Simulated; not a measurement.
# CCe3V, r2SCAN: a self-consistent calculation at fixed positions

Program: an electronic-structure code (development build), plane waves with its own PAW datasets. The cell is a known structure type with other elements put in, at an estimated volume. It was generated, and needn't be a real material.

## Input

Lengths are in Å, energies in eV and positions fractional. Keys for the starting density, mixing and convergence are left out.

```yaml
crystal:
  lattice:
    - [5.00840766, 0.0, 0.0]
    - [0.0, 5.00840766, 0.0]
    - [0.0, 0.0, 5.00840766]
  atoms:
    - { symbol: C, position: [0.5, 0.5, 0.5] }
    - { symbol: Ce, position: [0.5, 0.5, 0.0] }
    - { symbol: Ce, position: [0.0, 0.5, 0.5] }
    - { symbol: Ce, position: [0.5, 0.0, 0.5] }
    - { symbol: V, position: [0.0, 0.0, 0.0] }
kpoints:
  mp_grid: { grid: [4, 4, 4], shift: [0.5, 0.5, 0.5] }
magnetization:
  spin_polarized: false
scf:
  occupations: { method: cold, width: 0.1058 }
  lower_state_search: standard
hamiltonian:
  pseudopotentials: { kind: paw }
  xc: r2scan
basis:
  ecutwfc: 500
```

## Result

- Free energy: -22936.0335 eV per cell, -4587.2067 eV per atom (its zero depends on the PAW datasets)
- Energy extrapolated to zero smearing: -22936.0359 eV per cell
- Valence electrons: 53
- k-points at the start of the run: 4
- Spin: not polarised

Electrons near each atom are the smooth valence density's integral over a sphere (radii in Å: C 1.06, Ce 1.40, V 1.40). The spheres may overlap, only waves up to 11 Å⁻¹ are summed, and the values aren't ionic charges.

| Atom | Electrons |
|---|---|
| C 1 | 3.79 |
| Ce 2 | 9.37 |
| Ce 3 | 9.37 |
| Ce 4 | 9.37 |
| V 5 | 11.65 |

Long-wave Fourier components of the smooth valence density, as its integral over the cell times exp(-iG·r), in electrons:

| h k l | d, Å | Re | Im |
|---|---|---|---|
| 0 0 1 | 5.008 | -0.79 | 0.00 |
| 0 1 0 | 5.008 | -0.79 | 0.00 |
| 1 0 0 | 5.008 | -0.79 | 0.00 |
| 0 1 1 | 3.542 | 6.32 | 0.00 |
| 0 1 -1 | 3.542 | 6.32 | 0.00 |
| 1 0 1 | 3.542 | 6.32 | 0.00 |
| 1 0 -1 | 3.542 | 6.32 | 0.00 |
| 1 1 0 | 3.542 | 6.32 | 0.00 |
| 1 -1 0 | 3.542 | 6.32 | 0.00 |
| 1 1 1 | 2.892 | 18.2 | 0.00 |
| 1 1 -1 | 2.892 | 18.2 | 0.00 |
| 1 -1 1 | 2.892 | 18.2 | 0.00 |
| 1 -1 -1 | 2.892 | 18.2 | 0.00 |
| 0 0 2 | 2.504 | 18.4 | 0.00 |

This state isn't known to be the ground state.
